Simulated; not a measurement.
# Fe2Br4Cl, r2SCAN +U: a self-consistent calculation at fixed positions

Program: an electronic-structure code (development build), plane waves with its own PAW datasets. The cell is a crystal's, with a point defect. It was generated, and needn't be a real material.

## Input

Lengths are in Å, energies in eV and positions fractional. Keys for the starting density, mixing and convergence are left out.

```yaml
crystal:
  lattice:
    - [5.798085, 3.30401, 0.008034]
    - [-1.945627, 3.326409, 0.002548]
    - [3.876379, -0.003737, 6.234998]
  atoms:
    - { symbol: Fe, position: [0.968837, 0.055088, 0.059117] }
    - { symbol: Fe, position: [0.513538, 0.429918, 0.999171] }
    - { symbol: Br, position: [0.248447, 0.093373, 0.201767] }
    - { symbol: Br, position: [0.701392, 0.542955, 0.231036] }
    - { symbol: Br, position: [0.296575, 0.396842, 0.822667] }
    - { symbol: Br, position: [0.717064, 0.887407, 0.758822] }
    - { symbol: Cl, position: [0.721528, 0.359931, 0.545803] }
kpoints:
  mp_grid: { grid: [3, 5, 3], shift: [0.5, 0.5, 0.5] }
magnetization:
  spin_polarized: false
scf:
  occupations: { method: gaussian, width: 0.1012 }
  lower_state_search: "off"
hamiltonian:
  pseudopotentials: { kind: paw }
  xc: r2scan
  hubbard:
    projectors: all-electron-ortho-atomic
    sites: [{ species: Fe, l: d, u_eff: 5.98 }]
basis:
  ecutwfc: 500
```

## Result

- Free energy: -21217.9781 eV per cell, -3031.1397 eV per atom (its zero depends on the PAW datasets)
- Energy extrapolated to zero smearing: -21217.9733 eV per cell
- Valence electrons: 67
- k-points at the start of the run: 23
- Spin: not polarised

Electrons near each atom are the smooth valence density's integral over a sphere (radii in Å: Fe 1.40, Br 1.40, Cl 1.28). The spheres may overlap, only waves up to 11 Å⁻¹ are summed, and the values aren't ionic charges.

| Atom | Electrons |
|---|---|
| Fe 1 | 15.17 |
| Fe 2 | 15.70 |
| Br 3 | 6.25 |
| Br 4 | 6.29 |
| Br 5 | 6.27 |
| Br 6 | 6.40 |
| Cl 7 | 6.41 |

Eigenvalues of the Hubbard occupation matrices (for one spin):

- Fe 1 3d: 0.11 0.16 0.99 0.99 1.00
- Fe 2 3d: 0.17 0.20 0.98 0.99 0.99

Long-wave Fourier components of the smooth valence density, as its integral over the cell times exp(-iG·r), in electrons:

| h k l | d, Å | Re | Im |
|---|---|---|---|
| 0 0 1 | 6.232 | 27.5 | -3.79 |
| 1 0 1 | 5.889 | -2.53 | -11.2 |
| 1 0 0 | 5.877 | -5.64 | 9.43 |
| 0 1 0 | 3.683 | -3.16 | -14.1 |
| 0 1 -1 | 3.680 | 3.52 | -3.13 |
| 1 0 2 | 3.531 | 3.32 | -4.09 |
| 1 0 -1 | 3.523 | -0.36 | 2.59 |
| 1 -1 1 | 3.353 | 17.3 | -1.51 |
| 2 0 1 | 3.337 | 22.6 | -0.62 |
| 1 1 0 | 3.321 | 20.9 | -0.60 |
| 0 0 2 | 3.116 | 13.0 | -9.42 |
| 1 -1 2 | 2.953 | 8.64 | -7.34 |
| 1 -1 0 | 2.953 | 23.6 | -3.09 |
| 2 0 2 | 2.945 | 25.3 | -3.27 |

This state isn't known to be the ground state.
